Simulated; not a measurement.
# BaSb2Ga6, r2SCAN: a self-consistent calculation at fixed positions

Program: an electronic-structure code (development build), plane waves with its own PAW datasets. The cell is a known structure type with other elements put in, then strained and with its atoms displaced. It was generated, and needn't be a real material.

## Input

Lengths are in Å, energies in eV and positions fractional. Keys for the starting density, mixing and convergence are left out.

```yaml
crystal:
  lattice:
    - [3.137583, 5.30735, 0.06156]
    - [-2.913164, 5.177782, 0.10608]
    - [-0.048352, 0.10512, 6.901648]
  atoms:
    - { symbol: Ba, position: [0.996463, 0.045615, 0.996161] }
    - { symbol: Sb, position: [0.36001, 0.325082, 0.519711] }
    - { symbol: Sb, position: [0.708654, 0.662598, 0.502616] }
    - { symbol: Ga, position: [0.433947, 0.584933, 0.310045] }
    - { symbol: Ga, position: [0.013731, 0.397505, 0.323463] }
    - { symbol: Ga, position: [0.642472, 0.966377, 0.335265] }
    - { symbol: Ga, position: [0.047469, 0.586648, 0.673175] }
    - { symbol: Ga, position: [0.655058, 0.364465, 0.695503] }
    - { symbol: Ga, position: [0.404134, 0.000784, 0.677609] }
kpoints:
  mp_grid: { grid: [4, 4, 3], shift: [0.0, 0.5, 0.5] }
magnetization:
  spin_polarized: false
scf:
  occupations: { method: fermi_dirac }
  lower_state_search: "off"
hamiltonian:
  pseudopotentials: { kind: paw }
  xc: r2scan
basis:
  ecutwfc: 500
```

## Result

- Free energy: -41684.2079 eV per cell, -4631.5787 eV per atom (its zero depends on the PAW datasets)
- Energy extrapolated to zero smearing: -41684.1482 eV per cell
- Valence electrons: 118
- k-points at the start of the run: 24
- Spin: not polarised

Electrons near each atom are the smooth valence density's integral over a sphere (radii in Å: Ba 1.40, Sb 1.40, Ga 1.40). The spheres may overlap, only waves up to 11 Å⁻¹ are summed, and the values aren't ionic charges.

| Atom | Electrons |
|---|---|
| Ba 1 | 7.41 |
| Sb 2 | 14.50 |
| Sb 3 | 14.59 |
| Ga 4 | 12.35 |
| Ga 5 | 12.58 |
| Ga 6 | 12.96 |
| Ga 7 | 12.81 |
| Ga 8 | 12.44 |
| Ga 9 | 12.78 |

Long-wave Fourier components of the smooth valence density, as its integral over the cell times exp(-iG·r), in electrons:

| h k l | d, Å | Re | Im |
|---|---|---|---|
| 0 0 1 | 6.899 | -49.2 | 2.55 |
| 1 0 0 | 5.337 | -15.3 | 5.48 |
| 1 1 0 | 5.237 | -19.6 | 1.15 |
| 0 1 0 | 5.141 | -19.0 | -3.68 |
| 1 1 1 | 4.236 | 23.3 | -4.00 |
| 1 0 1 | 4.226 | 21.8 | -3.23 |
| 1 0 -1 | 4.216 | 15.6 | -3.23 |
| 0 1 1 | 4.180 | 24.6 | 0.17 |
| 1 1 -1 | 4.109 | 26.8 | -5.12 |
| 0 1 -1 | 4.067 | 14.4 | -2.73 |
| 0 0 2 | 3.449 | -13.2 | -1.45 |
| 2 1 0 | 3.082 | -1.57 | 1.29 |
| 1 -1 0 | 3.023 | -3.53 | 1.95 |
| 1 2 0 | 2.969 | -4.10 | -6.19 |

This state isn't known to be the ground state.
